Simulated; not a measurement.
# S8Pr6, PBE: a self-consistent calculation at fixed positions

Program: an electronic-structure code (development build), plane waves with its own PAW datasets. The cell is a known structure type with other elements put in, then strained and with its atoms displaced. It was generated, and needn't be a real material.

## Input

Lengths are in Å, energies in eV and positions fractional. Keys for the starting density, mixing and convergence are left out.

```yaml
crystal:
  lattice:
    - [-4.318064, 4.266874, 4.557958]
    - [4.218568, -4.05406, 4.245647]
    - [4.204442, 3.940438, -4.345144]
  atoms:
    - { symbol: S, position: [0.148214, 0.146835, 0.162462] }
    - { symbol: S, position: [0.860305, 0.52149, 0.021837] }
    - { symbol: S, position: [0.495297, 0.993769, 0.330028] }
    - { symbol: S, position: [0.987489, 0.806909, 0.48636] }
    - { symbol: S, position: [0.311945, 0.490581, 0.00853] }
    - { symbol: S, position: [0.675463, 0.692762, 0.705572] }
    - { symbol: S, position: [0.977799, 0.336782, 0.464393] }
    - { symbol: S, position: [0.482106, 0.982225, 0.820775] }
    - { symbol: Pr, position: [0.240035, 0.635268, 0.371866] }
    - { symbol: Pr, position: [0.429985, 0.275996, 0.655292] }
    - { symbol: Pr, position: [0.744136, 0.865119, 0.146428] }
    - { symbol: Pr, position: [0.139861, 0.760733, 0.890123] }
    - { symbol: Pr, position: [0.64205, 0.37709, 0.296713] }
    - { symbol: Pr, position: [0.87741, 0.117757, 0.745511] }
kpoints:
  mp_grid: { grid: [3, 3, 3], shift: [0.0, 0.0, 0.0] }
magnetization:
  spin_polarized: false
scf:
  occupations: { method: fermi_dirac }
  lower_state_search: "off"
hamiltonian:
  pseudopotentials: { kind: paw }
  xc: pbe
basis:
  ecutwfc: 420
```

## Result

- Free energy: -48847.9975 eV per cell, -3489.1427 eV per atom (its zero depends on the PAW datasets)
- Energy extrapolated to zero smearing: -48846.7276 eV per cell
- Valence electrons: 126
- k-points at the start of the run: 14
- Spin: not polarised

Electrons near each atom are the smooth valence density's integral over a sphere (radii in Å: S 1.32, Pr 1.40). The spheres may overlap, only waves up to 11 Å⁻¹ are summed, and the values aren't ionic charges.

| Atom | Electrons |
|---|---|
| S 1 | 5.38 |
| S 2 | 5.46 |
| S 3 | 5.50 |
| S 4 | 5.47 |
| S 5 | 5.39 |
| S 6 | 5.43 |
| S 7 | 5.46 |
| S 8 | 5.41 |
| Pr 9 | 10.51 |
| Pr 10 | 10.44 |
| Pr 11 | 10.48 |
| Pr 12 | 10.48 |
| Pr 13 | 10.50 |
| Pr 14 | 10.43 |

Long-wave Fourier components of the smooth valence density, as its integral over the cell times exp(-iG·r), in electrons:

| h k l | d, Å | Re | Im |
|---|---|---|---|
| 1 0 0 | 6.150 | 0.47 | 2.96 |
| 1 0 -1 | 6.149 | 2.13 | -1.44 |
| 0 1 0 | 6.015 | -0.30 | 3.66 |
| 1 -1 0 | 5.953 | -4.20 | -1.97 |
| 0 1 -1 | 5.853 | 0.00 | 1.39 |
| 0 0 1 | 5.797 | -0.89 | -1.89 |
| 1 1 -1 | 4.397 | -1.93 | -4.61 |
| 1 -1 -1 | 4.210 | 1.73 | 0.03 |
| 1 -1 1 | 4.099 | 3.74 | 4.29 |
| 2 0 -1 | 3.627 | 2.04 | -16.1 |
| 1 1 0 | 3.537 | 5.30 | 13.6 |
| 2 -1 -1 | 3.532 | -0.93 | 10.6 |
| 2 -1 0 | 3.499 | -3.13 | 17.8 |
| 1 1 -2 | 3.470 | -3.92 | -14.1 |

This state isn't known to be the ground state.
